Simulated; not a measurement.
# Pd4Pb2La4, a composed functional +U: a self-consistent calculation at fixed positions

Program: an electronic-structure code (development build), plane waves with its own PAW datasets. The cell is a slab in vacuum. It was generated, and needn't be a real material.

## Input

Lengths are in Å, energies in eV and positions fractional. Keys for the starting density, mixing and convergence are left out.

```yaml
crystal:
  lattice:
    - [9.035793, 0.0, 0.0]
    - [0.004476, -8.115552, 0.0]
    - [0.0, 0.0, 20.17453247]
  atoms:
    - { symbol: Pd, position: [0.793696, 0.881158, 0.55476879], spin: 0.68 }
    - { symbol: Pd, position: [0.983325, 0.379163, 0.51583533], spin: -4.75 }
    - { symbol: Pd, position: [0.394069, 0.119484, 0.42132327], spin: 4.75 }
    - { symbol: Pd, position: [0.180948, 0.62857, 0.46799251], spin: -0.68 }
    - { symbol: Pb, position: [0.082078, 0.99776, 0.48692456] }
    - { symbol: Pb, position: [0.681851, 0.502041, 0.57867673] }
    - { symbol: La, position: [0.840332, 0.680812, 0.4265516] }
    - { symbol: La, position: [0.729749, 0.178517, 0.45689551] }
    - { symbol: La, position: [0.33683, 0.328842, 0.54471774] }
    - { symbol: La, position: [0.440643, 0.826017, 0.522155] }
kpoints:
  mp_grid: { grid: [2, 3, 1], shift: [0.5, 0.0, 0.0] }
magnetization:
  spin_polarized: true
scf:
  occupations: { method: fermi_dirac }
  lower_state_search: "off"
hamiltonian:
  pseudopotentials: { kind: paw }
  xc: { exchange: r2scan, correlation: pbe }
  hubbard:
    projectors: all-electron-ortho-atomic
    sites: [{ species: Pd, l: d, u_eff: 3.93 }]
efield:
  axis: 3
  dipole_correction: true
basis:
  ecutwfc: 500
```

## Result

- Free energy: -76826.9654 eV per cell, -7682.6965 eV per atom (its zero depends on the PAW datasets)
- Valence electrons: 144
- Spin: collinear
- Total spin moment of the cell: about 1.0 μB

Electrons near each atom are the smooth valence density's integral over a sphere (radii in Å: Pd 1.40, Pb 1.40, La 1.40). The spheres may overlap, only waves up to 11 Å⁻¹ are summed, and the values aren't ionic charges. The spin moments are the program's own, from other spheres that don't overlap.

| Atom | Electrons | Spin moment, μB |
|---|---|---|
| Pd 1 | 17.20 | 0.01 |
| Pd 2 | 17.20 | 0.00 |
| Pd 3 | 17.22 | 0.01 |
| Pd 4 | 17.23 | 0.01 |
| Pb 5 | 11.93 | -0.01 |
| Pb 6 | 11.96 | -0.02 |
| La 7 | 8.08 | 0.11 |
| La 8 | 8.07 | 0.04 |
| La 9 | 8.07 | 0.07 |
| La 10 | 8.06 | 0.10 |

Long-wave Fourier components of the smooth valence density, as its integral over the cell times exp(-iG·r), in electrons:

| h k l | d, Å | Re | Im |
|---|---|---|---|
| 0 0 1 | 20.174 | -134 | -1.94 |
| 0 0 2 | 10.087 | 108 | 2.98 |
| 1 0 0 | 9.036 | 11.5 | 3.36 |
| 1 0 1 | 8.246 | -24.7 | -1.18 |
| 1 0 -1 | 8.246 | -1.27 | -2.20 |
| 0 1 0 | 8.116 | 0.90 | 0.98 |
| 0 1 1 | 7.529 | -4.12 | -8.81 |
| 0 1 -1 | 7.529 | 2.60 | 6.50 |
| 1 0 2 | 6.730 | 37.7 | -3.50 |
| 1 0 -2 | 6.730 | -3.86 | -1.81 |
| 0 0 3 | 6.725 | -73.8 | -2.61 |
| 0 1 2 | 6.323 | 5.95 | 14.1 |
| 0 1 -2 | 6.323 | -5.44 | -10.9 |
| 1 1 0 | 6.039 | -18.9 | 6.54 |

This state isn't known to be the ground state.
